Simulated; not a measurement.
# N, a composed functional: a self-consistent calculation at fixed positions

Program: an electronic-structure code (development build), plane waves with its own PAW datasets. The system is an isolated atom, molecule or cluster in a periodic box.

## Input

Lengths are in Å, energies in eV and positions fractional. Keys for the starting density, mixing and convergence are left out.

```yaml
crystal:
  lattice:
    - [11.043152, 0.0, 0.0]
    - [0.0, 10.728976, 0.0]
    - [0.0, 0.0, 10.156833]
  atoms:
    - { symbol: "N", position: [0.517299, 0.007159, 0.583775] }
kpoints:
  mp_grid: { grid: [1, 1, 1], shift: [0.0, 0.0, 0.0] }
magnetization:
  spin_polarized: false
scf:
  occupations: { method: methfessel_paxton, width: 0.0451 }
  lower_state_search: "off"
hamiltonian:
  pseudopotentials: { kind: paw }
  xc: { exchange: { rpw86: 0.15, slater: 0.85 }, correlation: pbe }
basis:
  ecutwfc: 420
```

## Result

- Free energy: -361.1520 eV per cell, -361.1520 eV per atom (its zero depends on the PAW datasets)
- Energy extrapolated to zero smearing: -361.1425 eV per cell
- Valence electrons: 5
- k-points at the start of the run: 1
- Spin: not polarised

Electrons near each atom are the smooth valence density's integral over a sphere (radii in Å: N 1.02). The spheres may overlap, only waves up to 11 Å⁻¹ are summed, and the values aren't ionic charges.

| Atom | Electrons |
|---|---|
| N 1 | 3.97 |

Long-wave Fourier components of the smooth valence density, as its integral over the cell times exp(-iG·r), in electrons:

| h k l | d, Å | Re | Im |
|---|---|---|---|
| 1 0 0 | 11.043 | -4.78 | 0.52 |
| 0 1 0 | 10.729 | 4.79 | -0.22 |
| 0 0 1 | 10.157 | -4.13 | 2.40 |
| 1 1 0 | 7.695 | -4.57 | 0.71 |
| 1 -1 0 | 7.695 | -4.61 | 0.29 |
| 1 0 1 | 7.476 | 3.70 | -2.73 |
| 1 0 -1 | 7.476 | 4.20 | 1.86 |
| 0 1 1 | 7.376 | -3.86 | 2.48 |
| 0 1 -1 | 7.376 | -4.07 | -2.12 |
| 1 1 1 | 6.134 | 3.43 | -2.78 |
| 1 1 -1 | 6.134 | 4.12 | 1.61 |
| 1 -1 1 | 6.134 | 3.67 | -2.46 |
| 1 -1 -1 | 6.134 | 3.95 | 1.97 |
| 2 0 0 | 5.522 | 4.20 | -0.93 |

This state isn't known to be the ground state.
